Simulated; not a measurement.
# Hg4CuAg7I8S4, a composed functional: a self-consistent calculation at fixed positions

Program: an electronic-structure code (development build), plane waves with its own PAW datasets. The cell is a crystal's, with a point defect. It was generated, and needn't be a real material.

## Input

Lengths are in Å, energies in eV and positions fractional. Keys for the starting density, mixing and convergence are left out.

```yaml
crystal:
  lattice:
    - [-0.001831, 7.46728, 0.010669]
    - [6.91147, -3.735337, -0.002502]
    - [-0.005814, -0.020289, -14.186157]
  atoms:
    - { symbol: Hg, position: [0.032954, 0.003336, 0.040715] }
    - { symbol: Hg, position: [0.075436, 0.988434, 0.540279] }
    - { symbol: Hg, position: [0.025339, 0.985571, 0.277897] }
    - { symbol: Hg, position: [0.000598, 0.02358, 0.792444] }
    - { symbol: Cu, position: [0.499572, 0.653792, 0.122524] }
    - { symbol: Ag, position: [0.521581, 0.680571, 0.62558] }
    - { symbol: Ag, position: [0.525331, 0.329608, 0.371572] }
    - { symbol: Ag, position: [0.515529, 0.353739, 0.886657] }
    - { symbol: Ag, position: [0.837878, 0.328893, 0.115963] }
    - { symbol: Ag, position: [0.784746, 0.305671, 0.610837] }
    - { symbol: Ag, position: [0.141089, 0.655823, 0.366119] }
    - { symbol: Ag, position: [0.211083, 0.68667, 0.871809] }
    - { symbol: I, position: [0.430724, 0.313377, 0.160269] }
    - { symbol: I, position: [0.415517, 0.303903, 0.663958] }
    - { symbol: I, position: [0.571463, 0.713812, 0.409354] }
    - { symbol: I, position: [0.58377, 0.721613, 0.905353] }
    - { symbol: I, position: [0.107536, 0.696131, 0.163838] }
    - { symbol: I, position: [0.125147, 0.691117, 0.663725] }
    - { symbol: I, position: [0.891058, 0.316149, 0.417346] }
    - { symbol: I, position: [0.850885, 0.284043, 0.913438] }
    - { symbol: S, position: [0.742519, 0.980168, 0.155563] }
    - { symbol: S, position: [0.74957, 0.005145, 0.664826] }
    - { symbol: S, position: [0.223169, 0.980047, 0.419064] }
    - { symbol: S, position: [0.254168, 0.036083, 0.919013] }
kpoints:
  mp_grid: { grid: [3, 3, 2], shift: [0.0, 0.5, 0.5] }
magnetization:
  spin_polarized: false
scf:
  occupations: { method: fermi_dirac, width: 0.1053 }
  lower_state_search: "off"
hamiltonian:
  pseudopotentials: { kind: paw }
  xc: { exchange: r2scan, correlation: pbesol }
total_charge: -2
basis:
  ecutwfc: 500
```

## Result

- Free energy: -179214.2173 eV per cell, -7467.2591 eV per atom (its zero depends on the PAW datasets)
- Energy extrapolated to zero smearing: -179214.0758 eV per cell
- Valence electrons: 394
- k-points at the start of the run: 9
- Spin: not polarised

Electrons near each atom are the smooth valence density's integral over a sphere (radii in Å: Hg 1.40, Cu 1.40, Ag 1.40, I 1.40, S 1.32). The spheres may overlap, only waves up to 11 Å⁻¹ are summed, and the values aren't ionic charges.

| Atom | Electrons |
|---|---|
| Hg 1 | 18.60 |
| Hg 2 | 18.81 |
| Hg 3 | 18.62 |
| Hg 4 | 18.56 |
| Cu 5 | 18.27 |
| Ag 6 | 18.06 |
| Ag 7 | 17.92 |
| Ag 8 | 18.09 |
| Ag 9 | 18.01 |
| Ag 10 | 18.06 |
| Ag 11 | 18.14 |
| Ag 12 | 17.94 |
| I 13 | 15.16 |
| I 14 | 15.16 |
| I 15 | 15.12 |
| I 16 | 15.19 |
| I 17 | 15.17 |
| I 18 | 15.14 |
| I 19 | 15.21 |
| I 20 | 15.15 |
| S 21 | 5.29 |
| S 22 | 5.40 |
| S 23 | 5.83 |
| S 24 | 5.49 |

Long-wave Fourier components of the smooth valence density, as its integral over the cell times exp(-iG·r), in electrons:

| h k l | d, Å | Re | Im |
|---|---|---|---|
| 0 0 1 | 14.186 | 3.50 | -1.40 |
| 0 0 2 | 7.093 | 3.49 | -2.69 |
| 0 1 0 | 6.911 | -11.6 | 1.33 |
| 1 -1 0 | 6.571 | 23.1 | -13.8 |
| 1 0 0 | 6.568 | 17.8 | -4.65 |
| 0 1 -1 | 6.215 | -2.43 | -8.79 |
| 0 1 1 | 6.211 | 3.30 | 4.25 |
| 1 -1 -1 | 5.967 | 18.9 | 9.72 |
| 1 0 -1 | 5.967 | -0.74 | 11.7 |
| 1 -1 1 | 5.958 | -1.51 | 11.8 |
| 1 0 1 | 5.954 | -3.65 | -7.68 |
| 0 1 -2 | 4.952 | 2.46 | -7.86 |
| 0 1 2 | 4.948 | -1.33 | -9.68 |
| 1 0 -2 | 4.826 | -12.9 | 18.7 |

This state isn't known to be the ground state.
